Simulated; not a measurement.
# ZnIr3N, ωPBEh: a self-consistent calculation at fixed positions

Program: an electronic-structure code (development build), plane waves with its own PAW datasets. The cell is a known structure type with other elements put in, at an estimated volume. It was generated, and needn't be a real material.

## Input

Lengths are in Å, energies in eV and positions fractional. Keys for the starting density, mixing and convergence are left out.

```yaml
crystal:
  lattice:
    - [3.861967, 0.0, 0.0]
    - [0.0, 3.861967, 0.0]
    - [0.0, 0.0, 3.861967]
  atoms:
    - { symbol: Zn, position: [0.0, 0.0, 0.0] }
    - { symbol: Ir, position: [0.0, 0.5, 0.5], spin: 1.0 }
    - { symbol: Ir, position: [0.5, 0.0, 0.5], spin: 1.0 }
    - { symbol: Ir, position: [0.5, 0.5, 0.0], spin: 1.0 }
    - { symbol: "N", position: [0.5, 0.5, 0.5] }
kpoints:
  mp_grid: { grid: [3, 3, 3], shift: [0, 0, 0] }
magnetization:
  spin_polarized: true
scf:
  occupations: { method: fermi_dirac }
hamiltonian:
  pseudopotentials: { kind: paw }
  xc: wpbeh
basis:
  ecutwfc: 420
```

## Result

The hybrid ran on the mesh above. Its free energy and density were then corrected to a 5×5×5 mesh, by adding the change that a PBE run showed between the two meshes.

- Free energy: -39477.5840 eV per cell, -7895.5168 eV per atom (its zero depends on the PAW datasets)
- Valence electrons: 68
- k-points at the start of the run: 4
- Spin: collinear
- Total spin moment of the cell: about 0.3 μB

Electrons near each atom are the smooth valence density's integral over a sphere (radii in Å: Zn 1.40, Ir 1.40, N 1.02). The spheres may overlap, only waves up to 11 Å⁻¹ are summed, and the values aren't ionic charges. The spin moments are the program's own, from other spheres that don't overlap.

| Atom | Electrons | Spin moment, μB |
|---|---|---|
| Zn 1 | 11.64 | 0.00 |
| Ir 2 | 16.76 | 0.04 |
| Ir 3 | 16.76 | 0.04 |
| Ir 4 | 16.76 | 0.04 |
| N 5 | 5.83 | 0.12 |

Long-wave Fourier components of the smooth valence density, as its integral over the cell times exp(-iG·r), in electrons:

| h k l | d, Å | Re | Im |
|---|---|---|---|
| 0 0 1 | 3.862 | -6.36 | 0.00 |
| 0 1 0 | 3.862 | -6.36 | 0.00 |
| 1 0 0 | 3.862 | -6.36 | 0.00 |
| 0 1 1 | 2.731 | 1.88 | 0.00 |
| 0 1 -1 | 2.731 | 1.88 | 0.00 |
| 1 0 1 | 2.731 | 1.88 | 0.00 |
| 1 0 -1 | 2.731 | 1.88 | 0.00 |
| 1 1 0 | 2.731 | 1.88 | 0.00 |
| 1 -1 0 | 2.731 | 1.88 | 0.00 |
| 1 1 1 | 2.230 | 25.1 | 0.00 |
| 1 1 -1 | 2.230 | 25.1 | 0.00 |
| 1 -1 1 | 2.230 | 25.1 | 0.00 |
| 1 -1 -1 | 2.230 | 25.1 | 0.00 |
| 0 0 2 | 1.931 | 24.2 | 0.00 |

This state isn't known to be the ground state.
